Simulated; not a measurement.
# FeBr3Ba, a composed functional: a self-consistent calculation at fixed positions

Program: an electronic-structure code (development build), plane waves with its own PAW datasets. The cell is a known structure type with other elements put in, then strained and with its atoms displaced. It was generated, and needn't be a real material.

## Input

Lengths are in Å, energies in eV and positions fractional. Keys for the starting density, mixing and convergence are left out.

```yaml
crystal:
  lattice:
    - [5.21502, -0.024487, -0.001573]
    - [-0.024487, 5.180439, 0.104672]
    - [-0.001573, 0.104672, 5.101397]
  atoms:
    - { symbol: Fe, position: [0.520251, 0.525912, 0.502286] }
    - { symbol: Br, position: [0.505651, 0.474782, 0.006032] }
    - { symbol: Br, position: [0.991225, 0.498835, 0.517984] }
    - { symbol: Br, position: [0.504474, 0.994534, 0.500149] }
    - { symbol: Ba, position: [0.022994, 0.992758, 0.99122] }
kpoints:
  mp_grid: { grid: [4, 4, 4], shift: [0.5, 0.0, 0.5] }
magnetization:
  spin_polarized: false
scf:
  occupations: { method: cold, width: 0.0832 }
  lower_state_search: "off"
hamiltonian:
  pseudopotentials: { kind: paw }
  xc: { exchange: r2scan, correlation: pbesol }
basis:
  ecutwfc: 500
```

## Result

- Free energy: -18867.2297 eV per cell, -3773.4459 eV per atom (its zero depends on the PAW datasets)
- Energy extrapolated to zero smearing: -18867.2287 eV per cell
- Valence electrons: 47
- k-points at the start of the run: 32
- Spin: not polarised

Electrons near each atom are the smooth valence density's integral over a sphere (radii in Å: Fe 1.40, Br 1.40, Ba 1.40). The spheres may overlap, only waves up to 11 Å⁻¹ are summed, and the values aren't ionic charges.

| Atom | Electrons |
|---|---|
| Fe 1 | 15.48 |
| Br 2 | 6.20 |
| Br 3 | 6.21 |
| Br 4 | 6.22 |
| Ba 5 | 7.25 |

Long-wave Fourier components of the smooth valence density, as its integral over the cell times exp(-iG·r), in electrons:

| h k l | d, Å | Re | Im |
|---|---|---|---|
| 1 0 0 | 5.215 | -13.0 | 1.48 |
| 0 1 0 | 5.177 | -12.7 | 1.89 |
| 0 0 1 | 5.098 | -13.0 | 0.96 |
| 0 1 1 | 3.709 | 13.1 | -2.83 |
| 1 -1 0 | 3.691 | 13.2 | -1.13 |
| 1 1 0 | 3.657 | 12.7 | -3.89 |
| 1 0 -1 | 3.646 | 13.1 | -3.13 |
| 1 0 1 | 3.645 | 13.1 | -1.80 |
| 0 1 -1 | 3.561 | 13.0 | -2.35 |
| 1 -1 -1 | 3.032 | 0.56 | -1.58 |
| 1 1 1 | 3.013 | 1.15 | 3.47 |
| 1 -1 1 | 2.949 | 0.15 | -1.69 |
| 1 1 -1 | 2.932 | 0.49 | 3.59 |
| 2 0 0 | 2.607 | 18.9 | -3.44 |

This state isn't known to be the ground state.
